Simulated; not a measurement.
# Hf2Co4Sn2, a composed functional: a self-consistent calculation at fixed positions

Program: an electronic-structure code (development build), plane waves with its own PAW datasets. The cell is a slab in vacuum. It was generated, and needn't be a real material.

## Input

Lengths are in Å, energies in eV and positions fractional. Keys for the starting density, mixing and convergence are left out.

```yaml
crystal:
  lattice:
    - [4.359275, 0.0, 0.0]
    - [2.030627, -3.636943, 0.0]
    - [0.0, 0.0, 22.96905505]
  atoms:
    - { symbol: Hf, position: [0.845129, 0.890263, 0.40637653] }
    - { symbol: Hf, position: [0.476221, 0.639179, 0.55591101] }
    - { symbol: Co, position: [0.531072, 0.552028, 0.44681099] }
    - { symbol: Co, position: [0.191335, 0.205448, 0.59886359] }
    - { symbol: Co, position: [0.225348, 0.204297, 0.37006311] }
    - { symbol: Co, position: [0.845944, 0.880066, 0.52051659] }
    - { symbol: Sn, position: [0.190652, 0.206709, 0.4835299] }
    - { symbol: Sn, position: [0.830737, 0.903789, 0.62993689] }
kpoints:
  mp_grid: { grid: [5, 5, 1], shift: [0.5, 0.0, 0.0] }
magnetization:
  spin_polarized: false
scf:
  occupations: { method: fermi_dirac }
  lower_state_search: "off"
hamiltonian:
  pseudopotentials: { kind: paw }
  xc: { exchange: r2scan, correlation: pbe }
efield:
  axis: 3
  dipole_correction: true
basis:
  ecutwfc: 500
```

## Result

- Free energy: -64057.6586 eV per cell, -8007.2073 eV per atom (its zero depends on the PAW datasets)
- Energy extrapolated to zero smearing: -64057.5403 eV per cell
- Valence electrons: 148
- k-points at the start of the run: 13
- Spin: not polarised

Electrons near each atom are the smooth valence density's integral over a sphere (radii in Å: Hf 1.40, Co 1.39, Sn 1.40). The spheres may overlap, only waves up to 11 Å⁻¹ are summed, and the values aren't ionic charges.

| Atom | Electrons |
|---|---|
| Hf 1 | 24.15 |
| Hf 2 | 24.46 |
| Co 3 | 17.03 |
| Co 4 | 17.06 |
| Co 5 | 16.55 |
| Co 6 | 17.23 |
| Sn 7 | 12.79 |
| Sn 8 | 12.46 |

Long-wave Fourier components of the smooth valence density, as its integral over the cell times exp(-iG·r), in electrons:

| h k l | d, Å | Re | Im |
|---|---|---|---|
| 0 0 1 | 22.969 | -127 | -2.62 |
| 0 0 2 | 11.485 | 74.5 | 3.26 |
| 0 0 3 | 7.656 | -16.2 | -0.87 |
| 0 0 4 | 5.742 | -23.9 | -4.02 |
| 0 0 5 | 4.594 | 35.3 | 9.36 |
| 0 0 6 | 3.828 | -24.1 | -12.6 |
| 1 0 0 | 3.806 | 0.99 | 0.20 |
| 1 0 1 | 3.755 | 2.11 | -4.43 |
| 1 0 -1 | 3.755 | 1.98 | 1.35 |
| 1 1 0 | 3.671 | -9.20 | 2.58 |
| 0 1 0 | 3.637 | 17.5 | 11.1 |
| 1 1 1 | 3.625 | 8.49 | 3.60 |
| 1 1 -1 | 3.625 | -0.20 | -5.36 |
| 1 0 2 | 3.613 | -13.0 | 10.2 |

This state isn't known to be the ground state.
